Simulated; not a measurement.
# TlBr, a composed functional: a self-consistent calculation at fixed positions

Program: an electronic-structure code (development build), plane waves with its own PAW datasets. The cell matches entry 9008793 of the Crystallography Open Database, at 0.986 times its volume per atom.

## Input

Lengths are in Å, energies in eV and positions fractional. Keys for the starting density, mixing and convergence are left out.

```yaml
crystal:
  lattice:
    - [3.95078833, 0.0, 0.0]
    - [0.0, 3.95078833, 0.0]
    - [0.0, 0.0, 3.95078833]
  atoms:
    - { symbol: Tl, position: [0.0, 0.0, 0.0] }
    - { symbol: Br, position: [0.5, 0.5, 0.5] }
kpoints:
  mp_grid: { grid: [5, 5, 5], shift: [0.0, 0.0, 0.0] }
magnetization:
  spin_polarized: false
scf:
  occupations: { method: fermi_dirac, width: 0.0126 }
  lower_state_search: "off"
hamiltonian:
  pseudopotentials: { kind: paw }
  xc: { exchange: { rpbe: 0.18, rpw86: 0.82 }, correlation: pbe }
basis:
  ecutwfc: 420
```

## Result

- Free energy: -14329.0088 eV per cell, -7164.5044 eV per atom (its zero depends on the PAW datasets)
- Energy extrapolated to zero smearing: -14329.0088 eV per cell
- Valence electrons: 20
- k-points at the start of the run: 10
- Spin: not polarised

Electrons near each atom are the smooth valence density's integral over a sphere (radii in Å: Tl 1.40, Br 1.40). The spheres may overlap, only waves up to 11 Å⁻¹ are summed, and the values aren't ionic charges.

| Atom | Electrons |
|---|---|
| Tl 1 | 11.12 |
| Br 2 | 6.04 |

Long-wave Fourier components of the smooth valence density, as its integral over the cell times exp(-iG·r), in electrons:

| h k l | d, Å | Re | Im |
|---|---|---|---|
| 0 0 1 | 3.951 | 4.45 | 0.00 |
| 0 1 0 | 3.951 | 4.45 | 0.00 |
| 1 0 0 | 3.951 | 4.45 | 0.00 |
| 0 1 1 | 2.794 | 8.87 | 0.00 |
| 0 1 -1 | 2.794 | 8.87 | 0.00 |
| 1 0 1 | 2.794 | 8.87 | 0.00 |
| 1 0 -1 | 2.794 | 8.87 | 0.00 |
| 1 1 0 | 2.794 | 8.87 | 0.00 |
| 1 -1 0 | 2.794 | 8.87 | 0.00 |
| 1 1 1 | 2.281 | 3.51 | 0.00 |
| 1 1 -1 | 2.281 | 3.51 | 0.00 |
| 1 -1 1 | 2.281 | 3.51 | 0.00 |
| 1 -1 -1 | 2.281 | 3.51 | 0.00 |
| 0 0 2 | 1.975 | 4.42 | 0.00 |

This state isn't known to be the ground state.
